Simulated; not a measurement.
# NdCrF6, a composed functional: a self-consistent calculation at fixed positions

Program: an electronic-structure code (development build), plane waves with its own PAW datasets. The cell is disordered. It was generated, and needn't be a real material.

## Input

Lengths are in Å, energies in eV and positions fractional. Keys for the starting density, mixing and convergence are left out.

```yaml
crystal:
  lattice:
    - [5.453856, 0.543842, 0.38478]
    - [0.311474, 4.824284, -0.021116]
    - [1.404134, 1.086563, 4.658317]
  atoms:
    - { symbol: Nd, position: [0.734475, 0.570085, 0.934043] }
    - { symbol: Cr, position: [0.359448, 0.183794, 0.752073] }
    - { symbol: F, position: [0.182851, 0.818242, 0.213813] }
    - { symbol: F, position: [0.37863, 0.114946, 0.243972] }
    - { symbol: F, position: [0.08851, 0.990659, 0.560715] }
    - { symbol: F, position: [0.6166, 0.880107, 0.40062] }
    - { symbol: F, position: [0.175482, 0.461469, 0.142038] }
    - { symbol: F, position: [0.900281, 0.088219, 0.307518] }
kpoints:
  mp_grid: { grid: [4, 4, 4], shift: [0.0, 0.0, 0.0] }
magnetization:
  spin_polarized: false
scf:
  occupations: { method: tetrahedron }
  lower_state_search: "off"
hamiltonian:
  pseudopotentials: { kind: paw }
  xc: { exchange: { b88: 0.66, slater: 0.34 }, correlation: pbe }
basis:
  ecutwfc: 420
```

## Result

- Free energy: -15406.1687 eV per cell, -1925.7711 eV per atom (its zero depends on the PAW datasets)
- Valence electrons: 70
- k-points at the start of the run: 36
- Spin: not polarised

Electrons near each atom are the smooth valence density's integral over a sphere (radii in Å: Nd 1.40, Cr 1.40, F 0.96). The spheres may overlap, only waves up to 11 Å⁻¹ are summed, and the values aren't ionic charges.

| Atom | Electrons |
|---|---|
| Nd 1 | 11.22 |
| Cr 2 | 12.53 |
| F 3 | 6.56 |
| F 4 | 6.60 |
| F 5 | 6.59 |
| F 6 | 6.59 |
| F 7 | 6.56 |
| F 8 | 6.57 |

Long-wave Fourier components of the smooth valence density, as its integral over the cell times exp(-iG·r), in electrons:

| h k l | d, Å | Re | Im |
|---|---|---|---|
| 1 0 0 | 5.093 | -1.62 | -10.4 |
| 0 1 0 | 4.686 | 13.6 | -4.89 |
| 0 0 1 | 4.556 | 1.26 | -9.42 |
| 1 0 1 | 4.182 | -3.72 | -6.06 |
| 0 1 1 | 3.623 | -12.6 | -5.42 |
| 1 1 0 | 3.606 | -11.1 | -3.03 |
| 1 1 1 | 3.581 | -1.14 | -9.19 |
| 1 -1 0 | 3.310 | 8.85 | -11.6 |
| 0 1 -1 | 2.998 | -24.7 | 5.48 |
| 1 0 -1 | 2.933 | 0.13 | 6.23 |
| 1 -1 1 | 2.801 | 10.7 | 4.10 |
| 2 0 1 | 2.642 | -16.8 | 3.05 |
| 1 -1 -1 | 2.570 | -15.7 | -14.8 |
| 2 0 0 | 2.546 | -8.37 | -0.24 |

This state isn't known to be the ground state.
